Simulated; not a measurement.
# CrOCl4, PBE +U: a self-consistent calculation at fixed positions

Program: an electronic-structure code (development build), plane waves with its own PAW datasets. The cell is a known structure type with other elements put in, then strained and with its atoms displaced. It was generated, and needn't be a real material.

## Input

Lengths are in Å, energies in eV and positions fractional. Keys for the starting density, mixing and convergence are left out.

```yaml
crystal:
  lattice:
    - [-0.041423, -0.053947, 3.929464]
    - [4.180446, -4.256347, 1.978024]
    - [4.195697, 4.230176, -2.06595]
  atoms:
    - { symbol: Cr, position: [0.996946, 0.997704, 0.994202] }
    - { symbol: O, position: [0.546507, 0.994786, 0.008273] }
    - { symbol: Cl, position: [0.338597, 0.8059, 0.323597] }
    - { symbol: Cl, position: [0.14243, 0.672241, 0.8018] }
    - { symbol: Cl, position: [0.826509, 0.194248, 0.678769] }
    - { symbol: Cl, position: [0.015677, 0.330177, 0.184164] }
kpoints:
  mp_grid: { grid: [5, 3, 3], shift: [0.5, 0.0, 0.5] }
magnetization:
  spin_polarized: true
scf:
  occupations: { method: fermi_dirac }
hamiltonian:
  pseudopotentials: { kind: paw }
  xc: pbe
  hubbard:
    projectors: all-electron-ortho-atomic
    sites: [{ species: Cr, l: d, u: 5.42, j: 0.69 }]
basis:
  ecutwfc: 420
```

## Result

- Free energy: -8260.2913 eV per cell, -1376.7152 eV per atom (its zero depends on the PAW datasets)
- Energy extrapolated to zero smearing: -8260.2080 eV per cell
- Valence electrons: 48
- k-points at the start of the run: 23
- Spin: collinear
- Total spin moment of the cell: about 0.0 μB

Electrons near each atom are the smooth valence density's integral over a sphere (radii in Å: Cr 1.40, O 0.95, Cl 1.28). The spheres may overlap, only waves up to 11 Å⁻¹ are summed, and the values aren't ionic charges. The spin moments are the program's own, from other spheres that don't overlap.

| Atom | Electrons | Spin moment, μB |
|---|---|---|
| Cr 1 | 13.92 | 2.03 |
| O 2 | 5.45 | -0.78 |
| Cl 3 | 6.08 | -0.33 |
| Cl 4 | 6.09 | -0.32 |
| Cl 5 | 6.10 | -0.32 |
| Cl 6 | 6.07 | -0.34 |

Eigenvalues of the Hubbard occupation matrices (spin up; spin down):

- Cr 1 3d: 0.40 0.49 0.84 0.84 0.97; 0.08 0.10 0.11 0.27 0.33

Long-wave Fourier components of the smooth valence density, as its integral over the cell times exp(-iG·r), in electrons:

| h k l | d, Å | Re | Im |
|---|---|---|---|
| 0 1 0 | 5.961 | 16.2 | 0.41 |
| 0 0 1 | 5.922 | 16.8 | 0.37 |
| 0 1 -1 | 4.215 | 12.5 | -0.21 |
| 0 1 1 | 4.187 | 13.0 | 0.04 |
| 1 1 -1 | 3.598 | 11.6 | -2.73 |
| 1 0 -1 | 3.585 | 12.1 | -2.72 |
| 1 1 0 | 3.527 | 11.6 | -1.88 |
| 1 0 0 | 3.523 | 12.1 | -1.95 |
| 0 2 0 | 2.981 | 4.43 | 0.61 |
| 0 0 2 | 2.961 | 4.16 | -0.15 |
| 1 1 -2 | 2.761 | 3.75 | 0.38 |
| 1 0 -2 | 2.752 | -4.00 | 5.62 |
| 1 2 -1 | 2.742 | -4.44 | 6.20 |
| 1 -1 -1 | 2.725 | 3.86 | 1.47 |

A later search on this cell and these settings reached a state 1.4 meV per atom lower, so the state above isn't the ground state.
